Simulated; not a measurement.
# Li4In2Zr, HSE06: a self-consistent calculation at fixed positions

Program: an electronic-structure code (development build), plane waves with its own PAW datasets. The cell is a known structure type with other elements put in, at an estimated volume. It was generated, and needn't be a real material.

## Input

Lengths are in Å, energies in eV and positions fractional. Keys for the starting density, mixing and convergence are left out.

```yaml
crystal:
  lattice:
    - [5.005092, 0.0, 0.0]
    - [-2.502546, 4.334538, 0.0]
    - [-2.502546, 1.444846, 6.425195]
  atoms:
    - { symbol: Li, position: [0.787, 0.213, 0.361] }
    - { symbol: Li, position: [0.213, 0.787, 0.639] }
    - { symbol: Li, position: [0.927, 0.073, 0.781] }
    - { symbol: Li, position: [0.073, 0.927, 0.219] }
    - { symbol: In, position: [0.635, 0.365, 0.905] }
    - { symbol: In, position: [0.365, 0.635, 0.095] }
    - { symbol: Zr, position: [0.5, 0.5, 0.5] }
kpoints:
  mp_grid: { grid: [3, 3, 2], shift: [0, 0, 0] }
magnetization:
  spin_polarized: false
scf:
  occupations: { method: fermi_dirac, width: 0.0474 }
hamiltonian:
  pseudopotentials: { kind: paw }
  xc: hse06
basis:
  ecutwfc: 420
```

## Result

The hybrid ran on the mesh above. Its free energy and density were then corrected to a 4×4×3 mesh, by adding the change that a PBE run showed between the two meshes.

- Free energy: -16207.4080 eV per cell, -2315.3440 eV per atom (its zero depends on the PAW datasets)
- Valence electrons: 50
- k-points at the start of the run: 8
- Spin: not polarised

Electrons near each atom are the smooth valence density's integral over a sphere (radii in Å: Li 1.40, In 1.40, Zr 1.40). The spheres may overlap, only waves up to 11 Å⁻¹ are summed, and the values aren't ionic charges.

| Atom | Electrons |
|---|---|
| Li 1 | 2.70 |
| Li 2 | 2.70 |
| Li 3 | 2.61 |
| Li 4 | 2.61 |
| In 5 | 11.57 |
| In 6 | 11.57 |
| Zr 7 | 10.00 |

Long-wave Fourier components of the smooth valence density, as its integral over the cell times exp(-iG·r), in electrons:

| h k l | d, Å | Re | Im |
|---|---|---|---|
| 0 0 1 | 6.425 | 6.26 | 0.00 |
| 0 1 0 | 4.229 | -15.8 | 0.00 |
| 1 0 0 | 4.229 | -15.8 | 0.00 |
| 1 -1 -1 | 4.229 | -15.8 | 0.00 |
| 0 1 1 | 3.953 | 4.05 | 0.00 |
| 1 0 -1 | 3.953 | 4.05 | 0.00 |
| 1 -1 0 | 3.953 | 4.05 | 0.00 |
| 0 1 -1 | 3.223 | -8.14 | 0.00 |
| 1 0 1 | 3.223 | -8.14 | 0.00 |
| 1 -1 -2 | 3.223 | -8.11 | 0.00 |
| 0 0 2 | 3.213 | 7.71 | 0.00 |
| 0 1 2 | 2.881 | 2.08 | 0.00 |
| 1 0 -2 | 2.881 | 2.08 | 0.00 |
| 1 -1 1 | 2.881 | 2.07 | 0.00 |

This state isn't known to be the ground state.
